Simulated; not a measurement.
# Ru2Zn6, r2SCANh: a self-consistent calculation at fixed positions

Program: an electronic-structure code (development build), plane waves with its own PAW datasets. The cell is strained, with displaced atoms. It was generated, and needn't be a real material.

## Input

Lengths are in Å, energies in eV and positions fractional. Keys for the starting density, mixing and convergence are left out.

```yaml
crystal:
  lattice:
    - [-0.005294, 3.759697, -0.00266]
    - [3.780986, -0.005294, 0.007903]
    - [1.871541, 1.882688, -7.694009]
  atoms:
    - { symbol: Ru, position: [0.134072, 0.114038, 0.766412] }
    - { symbol: Ru, position: [0.839635, 0.868259, 0.222894] }
    - { symbol: Zn, position: [0.533356, 0.963605, 0.988251] }
    - { symbol: Zn, position: [0.984399, 0.521384, 0.988434] }
    - { symbol: Zn, position: [0.730489, 0.286597, 0.505978] }
    - { symbol: Zn, position: [0.262192, 0.752374, 0.501148] }
    - { symbol: Zn, position: [0.576757, 0.603805, 0.744468] }
    - { symbol: Zn, position: [0.356409, 0.387329, 0.264182] }
kpoints:
  mp_grid: { grid: [3, 3, 1], shift: [0, 0, 0] }
magnetization:
  spin_polarized: false
scf:
  occupations: { method: cold, width: 0.0153 }
hamiltonian:
  pseudopotentials: { kind: paw }
  xc: r2scanh
basis:
  ecutwfc: 500
```

## Result

The hybrid ran on the mesh above. Its free energy and density were then corrected to a 5×5×3 mesh, by adding the change that an r2SCAN run showed between the two meshes.

- Free energy: -31731.0025 eV per cell, -3966.3753 eV per atom (its zero depends on the PAW datasets)
- Valence electrons: 104
- k-points at the start of the run: 5
- Spin: not polarised

Electrons near each atom are the smooth valence density's integral over a sphere (radii in Å: Ru 1.40, Zn 1.40). The spheres may overlap, only waves up to 11 Å⁻¹ are summed, and the values aren't ionic charges.

| Atom | Electrons |
|---|---|
| Ru 1 | 15.33 |
| Ru 2 | 15.18 |
| Zn 3 | 11.77 |
| Zn 4 | 11.72 |
| Zn 5 | 11.50 |
| Zn 6 | 11.52 |
| Zn 7 | 11.69 |
| Zn 8 | 11.52 |

Long-wave Fourier components of the smooth valence density, as the integral over the cell of the density times exp(-iG·r), in electrons:

| h k l | d, Å | Re | Im |
|---|---|---|---|
| 0 0 1 | 7.697 | 2.56 | 2.32 |
| 0 0 2 | 3.848 | -3.58 | 1.44 |
| 0 1 0 | 3.675 | -0.36 | 4.13 |
| 0 1 1 | 3.668 | 8.98 | 4.66 |
| 1 0 1 | 3.654 | 10.5 | 3.17 |
| 1 0 0 | 3.651 | -2.11 | 0.95 |
| 0 1 -1 | 3.050 | 1.49 | 3.27 |
| 0 1 2 | 3.038 | 1.84 | 1.87 |
| 1 0 2 | 3.035 | 5.78 | 3.79 |
| 1 0 -1 | 3.031 | -0.32 | 4.74 |
| 1 -1 0 | 2.670 | 2.32 | 2.60 |
| 1 1 1 | 2.662 | -0.28 | 6.94 |
| 0 0 3 | 2.566 | -4.06 | 3.49 |
| 1 -1 1 | 2.525 | 4.28 | 2.42 |

This state isn't known to be the ground state.
